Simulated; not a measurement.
# Ba2Fe4Se6, r2SCAN: a self-consistent calculation at fixed positions

Program: an electronic-structure code (development build), plane waves with its own PAW datasets. The cell is a known structure type with other elements put in, at an estimated volume. It was generated, and needn't be a real material.

## Input

Lengths are in Å, energies in eV and positions fractional. Keys for the starting density, mixing and convergence are left out.

```yaml
crystal:
  lattice:
    - [4.626461, 5.909292, 0.0]
    - [4.626461, -5.909292, 0.0]
    - [0.0, 0.0, -5.568503]
  atoms:
    - { symbol: Ba, position: [0.6859, 0.3141, 0.75] }
    - { symbol: Ba, position: [0.3141, 0.6859, 0.25] }
    - { symbol: Fe, position: [0.8464, 0.8464, 0.0] }
    - { symbol: Fe, position: [0.1536, 0.1536, 0.5] }
    - { symbol: Fe, position: [0.1536, 0.1536, 0.0] }
    - { symbol: Fe, position: [0.8464, 0.8464, 0.5] }
    - { symbol: Se, position: [0.5842, 0.8306, 0.75] }
    - { symbol: Se, position: [0.4158, 0.1694, 0.25] }
    - { symbol: Se, position: [0.8306, 0.5842, 0.25] }
    - { symbol: Se, position: [0.1694, 0.4158, 0.75] }
    - { symbol: Se, position: [0.1147, 0.8853, 0.75] }
    - { symbol: Se, position: [0.8853, 0.1147, 0.25] }
kpoints:
  mp_grid: { grid: [3, 3, 3], shift: [0.0, 0.0, 0.5] }
magnetization:
  spin_polarized: false
scf:
  occupations: { method: fermi_dirac }
  lower_state_search: "off"
hamiltonian:
  pseudopotentials: { kind: paw }
  xc: r2scan
basis:
  ecutwfc: 500
```

## Result

- Free energy: -62748.6680 eV per cell, -5229.0557 eV per atom (its zero depends on the PAW datasets)
- Energy extrapolated to zero smearing: -62748.5163 eV per cell
- Valence electrons: 180
- k-points at the start of the run: 8
- Spin: not polarised

Electrons near each atom are the smooth valence density's integral over a sphere (radii in Å: Ba 1.40, Fe 1.40, Se 1.40). The spheres may overlap, only waves up to 11 Å⁻¹ are summed, and the values aren't ionic charges.

| Atom | Electrons |
|---|---|
| Ba 1 | 7.28 |
| Ba 2 | 7.28 |
| Fe 3 | 15.72 |
| Fe 4 | 15.72 |
| Fe 5 | 15.72 |
| Fe 6 | 15.72 |
| Se 7 | 15.10 |
| Se 8 | 15.10 |
| Se 9 | 15.10 |
| Se 10 | 15.10 |
| Se 11 | 15.20 |
| Se 12 | 15.20 |

Long-wave Fourier components of the smooth valence density, as its integral over the cell times exp(-iG·r), in electrons:

| h k l | d, Å | Re | Im |
|---|---|---|---|
| 0 1 0 | 7.286 | 38.9 | 0.00 |
| 1 0 0 | 7.286 | 38.9 | 0.00 |
| 1 -1 0 | 5.909 | 53.1 | 0.00 |
| 1 1 0 | 4.627 | -27.1 | 0.00 |
| 0 1 1 | 4.424 | -16.8 | 0.00 |
| 0 1 -1 | 4.424 | 16.8 | 0.00 |
| 1 0 1 | 4.424 | 16.8 | 0.00 |
| 1 0 -1 | 4.424 | -16.8 | 0.00 |
| 1 -1 1 | 4.053 | -18.5 | 0.00 |
| 1 -1 -1 | 4.053 | 18.5 | 0.00 |
| 0 2 0 | 3.643 | -21.7 | 0.00 |
| 2 0 0 | 3.643 | -21.7 | 0.00 |
| 1 -2 0 | 3.625 | 32.3 | 0.00 |
| 2 -1 0 | 3.625 | 32.3 | 0.00 |

This state isn't known to be the ground state.
